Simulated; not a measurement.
# Ag4Na2, r2SCAN: a self-consistent calculation at fixed positions

Program: an electronic-structure code (development build), plane waves with its own PAW datasets. The cell is strained, with displaced atoms. It was generated, and needn't be a real material.

## Input

Lengths are in Å, energies in eV and positions fractional. Keys for the starting density, mixing and convergence are left out.

```yaml
crystal:
  lattice:
    - [-0.005007, 3.929386, 3.900531]
    - [3.914585, -0.003917, 3.89944]
    - [3.915231, 3.928941, -0.004562]
  atoms:
    - { symbol: Ag, position: [0.616797, 0.645014, 0.631833] }
    - { symbol: Ag, position: [0.09864, 0.63011, 0.632225] }
    - { symbol: Ag, position: [0.643511, 0.602293, 0.149016] }
    - { symbol: Ag, position: [0.634368, 0.094714, 0.629835] }
    - { symbol: Na, position: [0.978251, 0.000806, 0.983058] }
    - { symbol: Na, position: [0.266845, 0.240047, 0.241026] }
kpoints:
  mp_grid: { grid: [4, 4, 4], shift: [0.0, 0.5, 0.5] }
magnetization:
  spin_polarized: false
scf:
  occupations: { method: fermi_dirac }
  lower_state_search: "off"
hamiltonian:
  pseudopotentials: { kind: paw }
  xc: r2scan
basis:
  ecutwfc: 500
```

## Result

- Free energy: -33393.0248 eV per cell, -5565.5041 eV per atom (its zero depends on the PAW datasets)
- Energy extrapolated to zero smearing: -33392.9936 eV per cell
- Valence electrons: 94
- k-points at the start of the run: 32
- Spin: not polarised

Electrons near each atom are the smooth valence density's integral over a sphere (radii in Å: Ag 1.40, Na 1.40). The spheres may overlap, only waves up to 11 Å⁻¹ are summed, and the values aren't ionic charges.

| Atom | Electrons |
|---|---|
| Ag 1 | 18.19 |
| Ag 2 | 18.18 |
| Ag 3 | 18.15 |
| Ag 4 | 18.20 |
| Na 5 | 8.30 |
| Na 6 | 8.29 |

Long-wave Fourier components of the smooth valence density, as its integral over the cell times exp(-iG·r), in electrons:

| h k l | d, Å | Re | Im |
|---|---|---|---|
| 1 0 0 | 4.525 | -12.3 | 18.9 |
| 0 0 1 | 4.525 | -14.7 | 15.2 |
| 0 1 0 | 4.524 | -11.8 | 16.9 |
| 1 1 1 | 4.518 | -12.8 | -14.7 |
| 1 0 1 | 3.931 | 0.75 | 1.55 |
| 0 1 1 | 3.917 | -5.86 | -0.06 |
| 1 1 0 | 3.902 | -4.67 | 1.06 |
| 1 -1 0 | 2.776 | 12.7 | -0.52 |
| 1 1 2 | 2.773 | 13.0 | 9.08 |
| 0 1 -1 | 2.771 | 13.6 | -7.54 |
| 2 1 1 | 2.768 | 12.4 | -2.78 |
| 1 0 -1 | 2.767 | 13.0 | -2.96 |
| 1 2 1 | 2.763 | 13.5 | 2.29 |
| 1 -1 1 | 2.369 | 13.9 | -22.8 |

This state isn't known to be the ground state.
